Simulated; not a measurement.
# Si2Ni4, a composed functional: a self-consistent calculation at fixed positions

Program: an electronic-structure code (development build), plane waves with its own PAW datasets. The cell is strained, with displaced atoms. It was generated, and needn't be a real material.

## Input

Lengths are in Å, energies in eV and positions fractional. Keys for the starting density, mixing and convergence are left out.

```yaml
crystal:
  lattice:
    - [3.832891, -0.029464, 0.038614]
    - [-1.941962, 3.342703, -0.026834]
    - [0.049625, -0.01117, 4.952477]
  atoms:
    - { symbol: Si, position: [0.334578, 0.700117, 0.753647] }
    - { symbol: Si, position: [0.632187, 0.335842, 0.241589] }
    - { symbol: Ni, position: [0.996239, 0.987316, 0.001491] }
    - { symbol: Ni, position: [0.003417, 0.991393, 0.503901] }
    - { symbol: Ni, position: [0.315166, 0.688078, 0.239912] }
    - { symbol: Ni, position: [0.682965, 0.369701, 0.77082] }
kpoints:
  mp_grid: { grid: [4, 3, 2], shift: [0, 0, 0] }
magnetization:
  spin_polarized: false
scf:
  occupations: { method: fermi_dirac, width: 0.1205 }
hamiltonian:
  pseudopotentials: { kind: paw }
  xc: { exchange: pbe, correlation: pbe, exx: { coeff: 0.115 } }
basis:
  ecutwfc: 420
```

## Result

The hybrid ran on the mesh above. Its free energy and density were then corrected to a 6×5×4 mesh, by adding the change that a PBE run showed between the two meshes.

- Free energy: -24630.1509 eV per cell, -4105.0251 eV per atom (its zero depends on the PAW datasets)
- Valence electrons: 80
- k-points at the start of the run: 14
- Spin: not polarised

Electrons near each atom are the smooth valence density's integral over a sphere (radii in Å: Si 1.40, Ni 1.38). The spheres may overlap, only waves up to 11 Å⁻¹ are summed, and the values aren't ionic charges.

| Atom | Electrons |
|---|---|
| Si 1 | 4.05 |
| Si 2 | 4.07 |
| Ni 3 | 18.28 |
| Ni 4 | 18.13 |
| Ni 5 | 18.47 |
| Ni 6 | 18.51 |

Long-wave Fourier components of the smooth valence density, as its integral over the cell times exp(-iG·r), in electrons:

| h k l | d, Å | Re | Im |
|---|---|---|---|
| 0 0 1 | 4.952 | 3.33 | 0.14 |
| 1 -1 0 | 3.343 | 11.7 | -5.18 |
| 0 1 0 | 3.328 | 12.2 | 4.86 |
| 1 0 0 | 3.299 | 15.4 | -0.21 |
| 1 -1 1 | 2.796 | 18.8 | 3.21 |
| 0 1 -1 | 2.767 | -21.7 | 3.40 |
| 1 0 1 | 2.765 | -23.6 | 1.68 |
| 0 1 1 | 2.756 | 18.6 | -3.73 |
| 1 -1 -1 | 2.746 | -21.2 | -4.73 |
| 1 0 -1 | 2.727 | 21.4 | 1.16 |
| 0 0 2 | 2.476 | -0.56 | 0.76 |
| 1 -1 2 | 2.009 | 35.6 | -0.32 |
| 1 0 2 | 1.995 | 25.5 | -0.96 |
| 0 1 -2 | 1.990 | 28.4 | 1.22 |

This state isn't known to be the ground state.
